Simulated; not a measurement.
# NiNaTe3, RPBE with spin-orbit coupling: a self-consistent calculation at fixed positions

Program: an electronic-structure code (development build), plane waves with its own PAW datasets. The cell is a known structure type with other elements put in, at an estimated volume. It was generated, and needn't be a real material.

## Input

Lengths are in Å, energies in eV and positions fractional. Keys for the starting density, mixing and convergence are left out.

```yaml
crystal:
  lattice:
    - [4.737515, 0.0, 0.0]
    - [0.0, 4.737515, 0.0]
    - [0.0, 0.0, 4.737515]
  atoms:
    - { symbol: Ni, position: [0.0, 0.0, 0.0] }
    - { symbol: Na, position: [0.5, 0.5, 0.5] }
    - { symbol: Te, position: [0.5, 0.0, 0.0] }
    - { symbol: Te, position: [0.0, 0.5, 0.0] }
    - { symbol: Te, position: [0.0, 0.0, 0.5] }
kpoints:
  mp_grid: { grid: [4, 4, 4], shift: [0.5, 0.5, 0.5] }
magnetization:
  noncollinear: true
  spin_orbit: true
scf:
  occupations: { method: fermi_dirac }
hamiltonian:
  pseudopotentials: { kind: paw_fr }
  xc: rpbe
basis:
  ecutwfc: 420
```

## Result

- Free energy: -28306.8654 eV per cell, -5661.3731 eV per atom (its zero depends on the PAW datasets)
- Energy extrapolated to zero smearing: -28306.8187 eV per cell
- Valence electrons: 75
- k-points at the start of the run: 4
- Spin: spinor wavefunctions, with every site's spin moment under 0.01 μB

Electrons near each atom are the smooth valence density's integral over a sphere (radii in Å: Ni 1.38, Na 1.40, Te 1.40). The spheres may overlap, only waves up to 11 Å⁻¹ are summed, and the values aren't ionic charges.

| Atom | Electrons |
|---|---|
| Ni 1 | 18.64 |
| Na 2 | 8.26 |
| Te 3 | 14.28 |
| Te 4 | 14.28 |
| Te 5 | 14.28 |

Long-wave Fourier components of the smooth valence density, as its integral over the cell times exp(-iG·r), in electrons:

| h k l | d, Å | Re | Im |
|---|---|---|---|
| 0 0 1 | 4.737 | 20.8 | 0.00 |
| 0 1 0 | 4.737 | 20.8 | 0.00 |
| 1 0 0 | 4.737 | 20.8 | 0.00 |
| 0 1 1 | 3.350 | 10.9 | 0.00 |
| 0 1 -1 | 3.350 | 10.9 | 0.00 |
| 1 0 1 | 3.350 | 10.9 | 0.00 |
| 1 0 -1 | 3.350 | 10.9 | 0.00 |
| 1 1 0 | 3.350 | 10.9 | 0.00 |
| 1 -1 0 | 3.350 | 10.9 | 0.00 |
| 1 1 1 | 2.735 | -19.1 | 0.00 |
| 1 1 -1 | 2.735 | -19.1 | 0.00 |
| 1 -1 1 | 2.735 | -19.1 | 0.00 |
| 1 -1 -1 | 2.735 | -19.1 | 0.00 |
| 0 0 2 | 2.369 | 40.0 | 0.00 |

This state isn't known to be the ground state.
